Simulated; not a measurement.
# CdBr2, PBE: a self-consistent calculation at fixed positions

Program: an electronic-structure code (development build), plane waves with its own PAW datasets. The cell is a known structure type with other elements put in, then strained and with its atoms displaced. It was generated, and needn't be a real material.

## Input

Lengths are in Å, energies in eV and positions fractional. Keys for the starting density, mixing and convergence are left out.

```yaml
crystal:
  lattice:
    - [1.250482, -3.781747, -0.03534]
    - [0.003183, 2.060276, -3.331045]
    - [6.354355, -0.059424, -0.04278]
  atoms:
    - { symbol: Cd, position: [0.027624, 0.013194, 0.000568] }
    - { symbol: Br, position: [0.481102, 0.717313, 0.798884] }
    - { symbol: Br, position: [0.537653, 0.256897, 0.231457] }
kpoints:
  mp_grid: { grid: [6, 5, 3], shift: [0.0, 0.0, 0.5] }
magnetization:
  spin_polarized: false
scf:
  occupations: { method: fermi_dirac, width: 0.0398 }
  lower_state_search: "off"
hamiltonian:
  pseudopotentials: { kind: paw }
  xc: pbe
basis:
  ecutwfc: 420
```

## Result

- Free energy: -13822.6066 eV per cell, -4607.5355 eV per atom (its zero depends on the PAW datasets)
- Energy extrapolated to zero smearing: -13822.6066 eV per cell
- Valence electrons: 34
- k-points at the start of the run: 46
- Spin: not polarised

Electrons near each atom are the smooth valence density's integral over a sphere (radii in Å: Cd 1.40, Br 1.40). The spheres may overlap, only waves up to 11 Å⁻¹ are summed, and the values aren't ionic charges.

| Atom | Electrons |
|---|---|
| Cd 1 | 18.86 |
| Br 2 | 6.25 |
| Br 3 | 6.19 |

Long-wave Fourier components of the smooth valence density, as its integral over the cell times exp(-iG·r), in electrons:

| h k l | d, Å | Re | Im |
|---|---|---|---|
| 0 0 1 | 5.900 | 20.0 | -0.32 |
| 1 0 1 | 3.409 | 14.0 | -2.51 |
| 1 -1 0 | 3.347 | 13.9 | -1.25 |
| 0 1 0 | 3.346 | 13.4 | -1.26 |
| 1 0 0 | 3.220 | 7.43 | -2.05 |
| 0 1 1 | 3.188 | 7.51 | -1.12 |
| 1 -1 1 | 3.185 | 7.74 | 0.17 |
| 0 0 2 | 2.950 | 8.45 | 0.85 |
| 1 0 2 | 2.741 | 16.9 | -3.40 |
| 1 -1 -1 | 2.698 | 16.9 | -1.29 |
| 0 1 -1 | 2.694 | 16.7 | -0.24 |
| 1 0 -1 | 2.467 | 9.95 | -2.01 |
| 0 1 2 | 2.463 | 10.4 | -0.92 |
| 1 -1 2 | 2.459 | 10.2 | -0.68 |

This state isn't known to be the ground state.
